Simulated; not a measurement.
# Ge2Ir2Sr, PBE with spin-orbit coupling: a self-consistent calculation at fixed positions

Program: an electronic-structure code (development build), plane waves with its own PAW datasets. The cell is a known structure type with other elements put in, at an estimated volume. It was generated, and needn't be a real material.

## Input

Lengths are in Å, energies in eV and positions fractional. Keys for the starting density, mixing and convergence are left out.

```yaml
crystal:
  lattice:
    - [0.0, 4.291903, 0.0]
    - [4.291903, 0.0, 0.0]
    - [2.145951, 2.145951, -5.232263]
  atoms:
    - { symbol: Ge, position: [0.386, 0.386, 0.228] }
    - { symbol: Ge, position: [0.614, 0.614, 0.772] }
    - { symbol: Ir, position: [0.75, 0.25, 0.5], spin: 1, spin_axis: [0.35478, 0.35478, -0.86502] }
    - { symbol: Ir, position: [0.25, 0.75, 0.5], spin: 1, spin_axis: [0.35478, 0.35478, -0.86502] }
    - { symbol: Sr, position: [0.0, 0.0, 0.0] }
kpoints:
  mp_grid: { grid: [5, 5, 4], shift: [0.5, 0.5, 0.5] }
magnetization:
  noncollinear: true
  spin_orbit: true
scf:
  occupations: { method: fermi_dirac, width: 0.106 }
hamiltonian:
  pseudopotentials: { kind: paw_fr }
  xc: pbe
basis:
  ecutwfc: 420
```

## Result

- Free energy: -36071.9546 eV per cell, -7214.3909 eV per atom (its zero depends on the PAW datasets)
- Energy extrapolated to zero smearing: -36071.9145 eV per cell
- Valence electrons: 72
- k-points at the start of the run: 30
- Spin: spinor wavefunctions, with every site's spin moment under 0.01 μB

Electrons near each atom are the smooth valence density's integral over a sphere (radii in Å: Ge 1.40, Ir 1.40, Sr 1.40). The spheres may overlap, only waves up to 11 Å⁻¹ are summed, and the values aren't ionic charges.

| Atom | Electrons |
|---|---|
| Ge 1 | 13.28 |
| Ge 2 | 13.28 |
| Ir 3 | 15.91 |
| Ir 4 | 15.91 |
| Sr 5 | 8.08 |

Long-wave Fourier components of the smooth valence density, as its integral over the cell times exp(-iG·r), in electrons:

| h k l | d, Å | Re | Im |
|---|---|---|---|
| 0 0 1 | 5.232 | -17.6 | 0.00 |
| 0 1 0 | 3.971 | -10.5 | 0.00 |
| 1 0 0 | 3.971 | -10.5 | 0.00 |
| 0 1 1 | 3.971 | -10.5 | 0.00 |
| 1 0 1 | 3.971 | -10.5 | 0.00 |
| 1 -1 0 | 3.035 | 4.02 | 0.00 |
| 1 1 1 | 3.035 | 4.02 | 0.00 |
| 0 1 -1 | 2.707 | 13.9 | 0.00 |
| 1 0 -1 | 2.707 | 13.9 | 0.00 |
| 0 1 2 | 2.707 | 13.9 | 0.00 |
| 1 0 2 | 2.707 | 13.9 | 0.00 |
| 1 1 0 | 2.625 | 23.4 | 0.00 |
| 1 -1 1 | 2.625 | 23.4 | 0.00 |
| 1 -1 -1 | 2.625 | 23.4 | 0.00 |

This state isn't known to be the ground state.
